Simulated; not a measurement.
# Sb2Na2TiO, PBE +U: a self-consistent calculation at fixed positions

Program: an electronic-structure code (development build), plane waves with its own PAW datasets. The cell is a crystal's, with a point defect. It was generated, and needn't be a real material.

## Input

Lengths are in Å, energies in eV and positions fractional. Keys for the starting density, mixing and convergence are left out.

```yaml
crystal:
  lattice:
    - [0.001053, 4.151898, 0.00181]
    - [4.166857, 0.001053, -0.002559]
    - [2.089056, 2.072866, -8.295128]
  atoms:
    - { symbol: Sb, position: [0.097779, 0.122725, 0.740513] }
    - { symbol: Sb, position: [0.839779, 0.895448, 0.23381] }
    - { symbol: Na, position: [0.350764, 0.335027, 0.358705] }
    - { symbol: Na, position: [0.710721, 0.688823, 0.614492] }
    - { symbol: Ti, position: [0.040799, 0.452693, 0.003563] }
    - { symbol: O, position: [0.492289, 0.56546, 0.972471] }
kpoints:
  mp_grid: { grid: [5, 5, 2], shift: [0.5, 0.5, 0.0] }
magnetization:
  spin_polarized: true
scf:
  occupations: { method: fermi_dirac }
hamiltonian:
  pseudopotentials: { kind: paw }
  xc: pbe
  hubbard:
    projectors: all-electron-ortho-atomic
    sites: [{ species: Ti, l: d, u_eff: 1.3 }]
basis:
  ecutwfc: 420
```

## Result

- Free energy: -19009.2765 eV per cell, -3168.2127 eV per atom (its zero depends on the PAW datasets)
- Energy extrapolated to zero smearing: -19009.2252 eV per cell
- Valence electrons: 66
- k-points at the start of the run: 26
- Spin: collinear, with every site's spin moment under 0.01 μB

Electrons near each atom are the smooth valence density's integral over a sphere (radii in Å: Sb 1.40, Na 1.40, Ti 1.40, O 0.95). The spheres may overlap, only waves up to 11 Å⁻¹ are summed, and the values aren't ionic charges.

| Atom | Electrons |
|---|---|
| Sb 1 | 13.05 |
| Sb 2 | 13.17 |
| Na 3 | 8.33 |
| Na 4 | 8.32 |
| Ti 5 | 10.91 |
| O 6 | 5.55 |

Eigenvalues of the Hubbard occupation matrices (spin up; spin down):

- Ti 5 3d: 0.15 0.19 0.20 0.30 0.43; 0.15 0.19 0.20 0.30 0.43

Long-wave Fourier components of the smooth valence density, as its integral over the cell times exp(-iG·r), in electrons:

| h k l | d, Å | Re | Im |
|---|---|---|---|
| 0 0 1 | 8.295 | 5.63 | -0.19 |
| 0 0 2 | 4.147 | -8.69 | -2.29 |
| 0 1 1 | 4.043 | -3.71 | -0.88 |
| 0 1 0 | 4.040 | -3.06 | -0.94 |
| 1 0 0 | 4.029 | 11.8 | 1.67 |
| 1 0 1 | 4.027 | 13.6 | 1.38 |
| 0 1 2 | 3.330 | -13.6 | -1.94 |
| 0 1 -1 | 3.326 | -10.5 | -0.20 |
| 1 0 -1 | 3.322 | 1.74 | -6.37 |
| 1 0 2 | 3.319 | 3.79 | -8.98 |
| 1 1 1 | 2.942 | 27.2 | 0.46 |
| 1 -1 0 | 2.940 | 27.8 | 8.57 |
| 1 1 2 | 2.773 | -12.3 | 0.89 |
| 1 -1 -1 | 2.773 | -11.9 | 6.33 |

This state isn't known to be the ground state.
